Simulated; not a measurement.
# Nd2O2Cl2, PBE: a self-consistent calculation at fixed positions

Program: an electronic-structure code (development build), plane waves with its own PAW datasets. The cell is strained, with displaced atoms. It was generated, and needn't be a real material.

## Input

Lengths are in Å, energies in eV and positions fractional. Keys for the starting density, mixing and convergence are left out.

```yaml
crystal:
  lattice:
    - [3.925417, 0.044896, 0.010791]
    - [0.044896, 3.966544, 0.014465]
    - [0.018213, 0.024416, 6.900212]
  atoms:
    - { symbol: Nd, position: [0.012507, 0.461588, 0.172542] }
    - { symbol: Nd, position: [0.482768, 0.991611, 0.801619] }
    - { symbol: O, position: [0.987971, 0.985304, 0.006887] }
    - { symbol: O, position: [0.518669, 0.490126, 0.016908] }
    - { symbol: Cl, position: [0.007537, 0.553168, 0.623376] }
    - { symbol: Cl, position: [0.481122, 0.985336, 0.363607] }
kpoints:
  mp_grid: { grid: [5, 5, 3], shift: [0.5, 0.0, 0.5] }
magnetization:
  spin_polarized: true
scf:
  occupations: { method: fermi_dirac, width: 0.0297 }
hamiltonian:
  pseudopotentials: { kind: paw }
  xc: pbe
basis:
  ecutwfc: 420
```

## Result

- Free energy: -17968.1641 eV per cell, -2994.6940 eV per atom (its zero depends on the PAW datasets)
- Energy extrapolated to zero smearing: -17968.1630 eV per cell
- Valence electrons: 54
- k-points at the start of the run: 38
- Spin: collinear
- Total spin moment of the cell: about 6.0 μB

Electrons near each atom are the smooth valence density's integral over a sphere (radii in Å: Nd 1.40, O 0.95, Cl 1.28). The spheres may overlap, only waves up to 11 Å⁻¹ are summed, and the values aren't ionic charges. The spin moments are the program's own, from other spheres that don't overlap.

| Atom | Electrons | Spin moment, μB |
|---|---|---|
| Nd 1 | 11.67 | 2.78 |
| Nd 2 | 11.48 | 2.99 |
| O 3 | 5.70 | -0.06 |
| O 4 | 5.70 | -0.06 |
| Cl 5 | 6.27 | -0.01 |
| Cl 6 | 6.28 | -0.01 |

Long-wave Fourier components of the smooth valence density, as its integral over the cell times exp(-iG·r), in electrons:

| h k l | d, Å | Re | Im |
|---|---|---|---|
| 0 0 1 | 6.900 | 12.3 | -0.52 |
| 0 1 0 | 3.966 | 0.50 | 0.55 |
| 1 0 0 | 3.925 | 0.05 | -1.41 |
| 0 0 2 | 3.450 | -1.17 | -3.20 |
| 0 1 1 | 3.449 | -3.67 | 6.39 |
| 0 1 -1 | 3.428 | 1.74 | -9.98 |
| 1 0 1 | 3.419 | 1.02 | -6.65 |
| 1 0 -1 | 3.404 | 0.85 | 8.35 |
| 1 1 0 | 2.822 | -9.50 | -0.93 |
| 1 -1 0 | 2.758 | -9.06 | -0.30 |
| 1 1 1 | 2.620 | 6.52 | -1.32 |
| 0 1 2 | 2.612 | -2.29 | 14.2 |
| 1 1 -1 | 2.604 | 8.72 | 0.14 |
| 1 0 2 | 2.598 | 2.08 | -11.2 |

This state isn't known to be the ground state. An open f shell has many self-consistent states, and a run often ends in a higher one.
